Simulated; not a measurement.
# Zn8Ag4Au4, a composed functional: a self-consistent calculation at fixed positions

Program: an electronic-structure code (development build), plane waves with its own PAW datasets. The cell is a slab in vacuum. It was generated, and needn't be a real material.

## Input

Lengths are in Å, energies in eV and positions fractional. Keys for the starting density, mixing and convergence are left out.

```yaml
crystal:
  lattice:
    - [6.376493, 0.0, 0.0]
    - [0.010082, 4.504438, 0.0]
    - [0.0, 0.0, 24.29590207]
  atoms:
    - { symbol: Zn, position: [0.485043, 0.761987, 0.34985324] }
    - { symbol: Zn, position: [0.993552, 0.197517, 0.45760724] }
    - { symbol: Zn, position: [0.429748, 0.707482, 0.54362458] }
    - { symbol: Zn, position: [0.075181, 0.244232, 0.63588168] }
    - { symbol: Zn, position: [0.974048, 0.783199, 0.3519396] }
    - { symbol: Zn, position: [0.494084, 0.328305, 0.43441273] }
    - { symbol: Zn, position: [0.001069, 0.711704, 0.53993248] }
    - { symbol: Zn, position: [0.521973, 0.303901, 0.65014676] }
    - { symbol: Ag, position: [0.23361, 0.236657, 0.35854992] }
    - { symbol: Ag, position: [0.743405, 0.785303, 0.45065662] }
    - { symbol: Ag, position: [0.2761, 0.174333, 0.53311546] }
    - { symbol: Ag, position: [0.789406, 0.705966, 0.62198127] }
    - { symbol: Au, position: [0.741297, 0.284659, 0.35552499] }
    - { symbol: Au, position: [0.19938, 0.799306, 0.44833162] }
    - { symbol: Au, position: [0.823953, 0.272039, 0.53516149] }
    - { symbol: Au, position: [0.203961, 0.746239, 0.63755464] }
kpoints:
  mp_grid: { grid: [3, 4, 1], shift: [0.0, 0.5, 0.0] }
magnetization:
  spin_polarized: false
scf:
  occupations: { method: fermi_dirac }
  lower_state_search: "off"
hamiltonian:
  pseudopotentials: { kind: paw }
  xc: { exchange: pbe, correlation: none }
efield:
  axis: 3
  dipole_correction: true
  amplitude: 0.109
basis:
  ecutwfc: 420
```

## Result

- Free energy: -108388.8660 eV per cell, -6774.3041 eV per atom (its zero depends on the PAW datasets)
- Energy extrapolated to zero smearing: -108388.7562 eV per cell
- Valence electrons: 248
- k-points at the start of the run: 6
- Spin: not polarised

Electrons near each atom are the smooth valence density's integral over a sphere (radii in Å: Zn 1.40, Ag 1.40, Au 1.40). The spheres may overlap, only waves up to 11 Å⁻¹ are summed, and the values aren't ionic charges.

| Atom | Electrons |
|---|---|
| Zn 1 | 11.07 |
| Zn 2 | 12.05 |
| Zn 3 | 11.34 |
| Zn 4 | 11.38 |
| Zn 5 | 11.16 |
| Zn 6 | 11.32 |
| Zn 7 | 11.75 |
| Zn 8 | 10.95 |
| Ag 9 | 18.06 |
| Ag 10 | 18.16 |
| Ag 11 | 18.28 |
| Ag 12 | 18.12 |
| Au 13 | 17.81 |
| Au 14 | 18.06 |
| Au 15 | 18.10 |
| Au 16 | 17.95 |

Long-wave Fourier components of the smooth valence density, as its integral over the cell times exp(-iG·r), in electrons:

| h k l | d, Å | Re | Im |
|---|---|---|---|
| 0 0 1 | 24.296 | -196 | -8.15 |
| 0 0 2 | 12.148 | 78.6 | 8.25 |
| 0 0 3 | 8.099 | 23.9 | -0.87 |
| 1 0 0 | 6.377 | 19.1 | -7.86 |
| 1 0 1 | 6.168 | -11.8 | 11.8 |
| 1 0 -1 | 6.168 | -22.7 | 0.18 |
| 0 0 4 | 6.074 | -52.7 | -5.61 |
| 1 0 2 | 5.646 | 6.17 | -11.1 |
| 1 0 -2 | 5.646 | 18.3 | 7.20 |
| 1 0 3 | 5.010 | -3.82 | 7.46 |
| 1 0 -3 | 5.010 | -7.91 | -9.08 |
| 0 0 5 | 4.859 | 12.7 | 4.11 |
| 0 1 0 | 4.504 | -0.14 | 2.00 |
| 0 1 1 | 4.429 | -12.2 | -10.9 |

This state isn't known to be the ground state.
